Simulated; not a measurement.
# NH3, r2SCAN: a self-consistent calculation at fixed positions

Program: an electronic-structure code (development build), plane waves with its own PAW datasets. The system is an isolated atom, molecule or cluster in a periodic box.

## Input

Lengths are in Å, energies in eV and positions fractional. Keys for the starting density, mixing and convergence are left out.

```yaml
crystal:
  lattice:
    - [10.749519, 0.0, 0.0]
    - [0.0, 11.128425, 0.0]
    - [0.0, 0.0, 10.91217]
  atoms:
    - { symbol: "N", position: [0.475065589, 0.514330861, 0.51929585] }
    - { symbol: H, position: [0.449973616, 0.565347287, 0.443266553] }
    - { symbol: H, position: [0.550026384, 0.558757145, 0.556733447] }
    - { symbol: H, position: [0.49725795, 0.434652713, 0.489886921] }
kpoints:
  mp_grid: { grid: [1, 1, 1], shift: [0.0, 0.0, 0.0] }
magnetization:
  spin_polarized: false
scf:
  occupations: { method: fermi_dirac }
  lower_state_search: "off"
hamiltonian:
  pseudopotentials: { kind: paw }
  xc: r2scan
basis:
  ecutwfc: 500
```

## Result

- Free energy: -433.5769 eV per cell, -108.3942 eV per atom (its zero depends on the PAW datasets)
- Energy extrapolated to zero smearing: -433.5769 eV per cell
- Valence electrons: 8
- k-points at the start of the run: 1
- Spin: not polarised

Electrons near each atom are the smooth valence density's integral over a sphere (radii in Å: N 1.02, H 0.66). The spheres may overlap, only waves up to 11 Å⁻¹ are summed, and the values aren't ionic charges.

| Atom | Electrons |
|---|---|
| N 1 | 5.46 |
| H 2 | 0.92 |
| H 3 | 0.94 |
| H 4 | 1.05 |

Long-wave Fourier components of the smooth valence density, as its integral over the cell times exp(-iG·r), in electrons:

| h k l | d, Å | Re | Im |
|---|---|---|---|
| 0 1 0 | 11.128 | -7.55 | 0.77 |
| 0 0 1 | 10.912 | -7.58 | 0.63 |
| 1 0 0 | 10.749 | -7.55 | -0.89 |
| 0 1 1 | 7.791 | 7.10 | -1.32 |
| 0 1 -1 | 7.791 | 7.22 | -0.10 |
| 1 1 0 | 7.731 | 7.22 | 0.14 |
| 1 -1 0 | 7.731 | 7.06 | 1.56 |
| 1 0 1 | 7.658 | 7.16 | 0.25 |
| 1 0 -1 | 7.658 | 7.16 | 1.43 |
| 1 1 1 | 6.309 | -6.79 | 0.38 |
| 1 1 -1 | 6.309 | -6.90 | -0.69 |
| 1 -1 1 | 6.309 | -6.76 | -0.85 |
| 1 -1 -1 | 6.309 | -6.64 | -2.07 |
| 0 2 0 | 5.564 | 6.37 | -1.36 |

This state isn't known to be the ground state.
